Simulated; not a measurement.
# ErGe2Rh2, r2SCAN: a self-consistent calculation at fixed positions

Program: an electronic-structure code (development build), plane waves with its own PAW datasets. The cell is a known structure type with other elements put in, then strained and with its atoms displaced. It was generated, and needn't be a real material.

## Input

Lengths are in Å, energies in eV and positions fractional. Keys for the starting density, mixing and convergence are left out.

```yaml
crystal:
  lattice:
    - [-0.005593, 4.190094, 0.002397]
    - [4.138521, -0.005593, 0.002421]
    - [2.063452, 2.089269, -5.173238]
  atoms:
    - { symbol: Er, position: [0.011901, 0.989126, 0.998086] }
    - { symbol: Ge, position: [0.385996, 0.399515, 0.239634] }
    - { symbol: Ge, position: [0.632219, 0.634637, 0.75775] }
    - { symbol: Rh, position: [0.762115, 0.22688, 0.511099] }
    - { symbol: Rh, position: [0.226192, 0.719716, 0.51314] }
kpoints:
  mp_grid: { grid: [5, 5, 4], shift: [0.5, 0.0, 0.0] }
magnetization:
  spin_polarized: false
scf:
  occupations: { method: fermi_dirac }
  lower_state_search: standard
hamiltonian:
  pseudopotentials: { kind: paw }
  xc: r2scan
basis:
  ecutwfc: 500
```

## Result

- Free energy: -33537.3266 eV per cell, -6707.4653 eV per atom (its zero depends on the PAW datasets)
- Energy extrapolated to zero smearing: -33537.1276 eV per cell
- Valence electrons: 84
- k-points at the start of the run: 51
- Spin: not polarised

Electrons near each atom are the smooth valence density's integral over a sphere (radii in Å: Er 1.40, Ge 1.40, Rh 1.40). The spheres may overlap, only waves up to 11 Å⁻¹ are summed, and the values aren't ionic charges.

| Atom | Electrons |
|---|---|
| Er 1 | 19.94 |
| Ge 2 | 13.34 |
| Ge 3 | 13.51 |
| Rh 4 | 16.46 |
| Rh 5 | 16.45 |

Long-wave Fourier components of the smooth valence density, as its integral over the cell times exp(-iG·r), in electrons:

| h k l | d, Å | Re | Im |
|---|---|---|---|
| 0 0 1 | 5.176 | -8.84 | 2.44 |
| 1 0 0 | 3.885 | 3.87 | -0.25 |
| 1 0 1 | 3.882 | -2.26 | -0.15 |
| 0 1 0 | 3.844 | -0.05 | 2.77 |
| 0 1 1 | 3.841 | 1.44 | 2.93 |
| 1 -1 0 | 2.948 | 12.4 | 1.69 |
| 1 1 1 | 2.941 | 12.5 | -5.62 |
| 1 0 -1 | 2.665 | 22.8 | -2.20 |
| 1 0 2 | 2.662 | 26.6 | -1.37 |
| 0 1 -1 | 2.652 | 25.1 | -0.41 |
| 0 1 2 | 2.649 | 24.8 | 0.17 |
| 0 0 2 | 2.588 | 13.7 | -2.80 |
| 1 -1 1 | 2.562 | 32.5 | -5.40 |
| 1 -1 -1 | 2.562 | 31.5 | -3.01 |

This state isn't known to be the ground state.
